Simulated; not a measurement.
# Te6Mo6AgSe, a composed functional: a self-consistent calculation at fixed positions

Program: an electronic-structure code (development build), plane waves with its own PAW datasets. The cell is a crystal's, with a point defect. It was generated, and needn't be a real material.

## Input

Lengths are in Å, energies in eV and positions fractional. Keys for the starting density, mixing and convergence are left out.

```yaml
crystal:
  lattice:
    - [0.11772, 4.820061, 0.056108]
    - [9.054238, -2.186016, -0.216287]
    - [4.758935, 0.014795, -8.379784]
  atoms:
    - { symbol: Te, position: [0.920144, 0.789151, 0.624688] }
    - { symbol: Te, position: [0.094808, 0.2241, 0.357953] }
    - { symbol: Mo, position: [0.698114, 0.446064, 0.699484] }
    - { symbol: Mo, position: [0.247338, 0.564888, 0.331034] }
    - { symbol: Ag, position: [0.93781, 0.005915, 0.998124] }
    - { symbol: Mo, position: [0.829397, 0.67593, 0.411092] }
    - { symbol: Mo, position: [0.162936, 0.318907, 0.607951] }
    - { symbol: Te, position: [0.818085, 0.658604, 0.100077] }
    - { symbol: Te, position: [0.204758, 0.353638, 0.891319] }
    - { symbol: Te, position: [0.531341, 0.088453, 0.738367] }
    - { symbol: Te, position: [0.475372, 0.94331, 0.253199] }
    - { symbol: Mo, position: [0.662984, 0.372654, 0.417395] }
    - { symbol: Mo, position: [0.32611, 0.644245, 0.560095] }
    - { symbol: Se, position: [0.40334, 0.981865, 0.517017] }
kpoints:
  mp_grid: { grid: [4, 3, 2], shift: [0.0, 0.5, 0.0] }
magnetization:
  spin_polarized: false
scf:
  occupations: { method: fermi_dirac }
  lower_state_search: "off"
hamiltonian:
  pseudopotentials: { kind: paw }
  xc: { exchange: { rpbe: 0.47, b88: 0.53 }, correlation: pbe }
total_charge: 1
basis:
  ecutwfc: 420
```

## Result

- Free energy: -84868.5643 eV per cell, -6062.0403 eV per atom (its zero depends on the PAW datasets)
- Energy extrapolated to zero smearing: -84868.4326 eV per cell
- Valence electrons: 214
- k-points at the start of the run: 14
- Spin: not polarised

Electrons near each atom are the smooth valence density's integral over a sphere (radii in Å: Te 1.40, Mo 1.40, Ag 1.40, Se 1.40). The spheres may overlap, only waves up to 11 Å⁻¹ are summed, and the values aren't ionic charges.

| Atom | Electrons |
|---|---|
| Te 1 | 14.23 |
| Te 2 | 14.08 |
| Mo 3 | 12.65 |
| Mo 4 | 12.69 |
| Ag 5 | 17.92 |
| Mo 6 | 12.74 |
| Mo 7 | 12.64 |
| Te 8 | 14.06 |
| Te 9 | 14.13 |
| Te 10 | 14.07 |
| Te 11 | 14.04 |
| Mo 12 | 12.57 |
| Mo 13 | 12.76 |
| Se 14 | 15.09 |

Long-wave Fourier components of the smooth valence density, as its integral over the cell times exp(-iG·r), in electrons:

| h k l | d, Å | Re | Im |
|---|---|---|---|
| 0 0 1 | 8.278 | -48.8 | 1.93 |
| 0 1 1 | 8.132 | 37.5 | -4.93 |
| 0 1 0 | 7.823 | -3.60 | 0.36 |
| 0 1 2 | 4.817 | 35.9 | 2.31 |
| 1 0 0 | 4.674 | 5.99 | -3.38 |
| 0 1 -1 | 4.625 | -1.17 | -4.64 |
| 0 2 1 | 4.549 | 1.62 | -2.24 |
| 1 -1 0 | 4.533 | 10.3 | -3.57 |
| 1 0 1 | 4.315 | 21.3 | 11.4 |
| 1 -1 -1 | 4.299 | 17.2 | 8.58 |
| 0 0 2 | 4.139 | 13.8 | -0.03 |
| 0 2 2 | 4.066 | -6.02 | 0.95 |
| 0 2 0 | 3.911 | 11.9 | 0.17 |
| 1 0 -1 | 3.863 | 18.9 | 17.8 |

This state isn't known to be the ground state.
